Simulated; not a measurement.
# Ga4Au4Ca4, r2SCAN with spin-orbit coupling: a self-consistent calculation at fixed positions

Program: an electronic-structure code (development build), plane waves with its own PAW datasets. The cell is strained, with displaced atoms. It was generated, and needn't be a real material.

## Input

Lengths are in Å, energies in eV and positions fractional. Keys for the starting density, mixing and convergence are left out.

```yaml
crystal:
  lattice:
    - [7.012907, 0.070979, -0.040865]
    - [0.044272, 4.409178, 0.002452]
    - [-0.043396, 0.004175, 7.520695]
  atoms:
    - { symbol: Ga, position: [0.226156, 0.206369, 0.107771] }
    - { symbol: Ga, position: [0.316052, 0.759026, 0.567571] }
    - { symbol: Ga, position: [0.687189, 0.248373, 0.435273] }
    - { symbol: Ga, position: [0.843794, 0.704238, 0.928603] }
    - { symbol: Au, position: [0.290397, 0.237094, 0.40916] }
    - { symbol: Au, position: [0.21055, 0.75689, 0.896814] }
    - { symbol: Au, position: [0.784501, 0.256812, 0.088195] }
    - { symbol: Au, position: [0.721352, 0.750325, 0.612121] }
    - { symbol: Ca, position: [0.036316, 0.226787, 0.687554] }
    - { symbol: Ca, position: [0.480575, 0.78939, 0.186702] }
    - { symbol: Ca, position: [0.517081, 0.320566, 0.798207] }
    - { symbol: Ca, position: [0.013812, 0.766316, 0.300187] }
kpoints:
  mp_grid: { grid: [3, 4, 3], shift: [0.0, 0.5, 0.0] }
magnetization:
  noncollinear: true
  spin_orbit: true
scf:
  occupations: { method: fermi_dirac }
hamiltonian:
  pseudopotentials: { kind: paw_fr }
  xc: r2scan
basis:
  ecutwfc: 500
```

## Result

- Free energy: -74996.8627 eV per cell, -6249.7386 eV per atom (its zero depends on the PAW datasets)
- Energy extrapolated to zero smearing: -74996.7715 eV per cell
- Valence electrons: 168
- k-points at the start of the run: 18
- Spin: spinor wavefunctions, with every site's spin moment under 0.01 μB

Electrons near each atom are the smooth valence density's integral over a sphere (radii in Å: Ga 1.40, Au 1.40, Ca 1.40). The spheres may overlap, only waves up to 11 Å⁻¹ are summed, and the values aren't ionic charges.

| Atom | Electrons |
|---|---|
| Ga 1 | 12.39 |
| Ga 2 | 12.34 |
| Ga 3 | 12.13 |
| Ga 4 | 12.37 |
| Au 5 | 18.24 |
| Au 6 | 18.09 |
| Au 7 | 18.03 |
| Au 8 | 18.08 |
| Ca 9 | 8.60 |
| Ca 10 | 8.62 |
| Ca 11 | 8.59 |
| Ca 12 | 8.54 |

Long-wave Fourier components of the smooth valence density, as its integral over the cell times exp(-iG·r), in electrons:

| h k l | d, Å | Re | Im |
|---|---|---|---|
| 0 0 1 | 7.520 | -1.09 | 1.17 |
| 1 0 0 | 7.011 | -0.62 | -4.26 |
| 1 0 -1 | 5.158 | 20.4 | 0.59 |
| 1 0 1 | 5.099 | 11.6 | 4.09 |
| 0 1 0 | 4.409 | 2.31 | 0.51 |
| 0 1 1 | 3.805 | -29.6 | -4.00 |
| 0 1 -1 | 3.801 | 23.9 | 9.48 |
| 1 1 0 | 3.767 | 2.49 | -3.65 |
| 0 0 2 | 3.760 | 19.9 | -4.16 |
| 1 -1 0 | 3.699 | -0.28 | -13.4 |
| 2 0 0 | 3.506 | -50.4 | 3.81 |
| 1 1 -1 | 3.375 | 10.6 | -4.64 |
| 1 1 1 | 3.361 | 9.93 | 2.32 |
| 1 0 -2 | 3.330 | -17.6 | 0.52 |

This state isn't known to be the ground state.
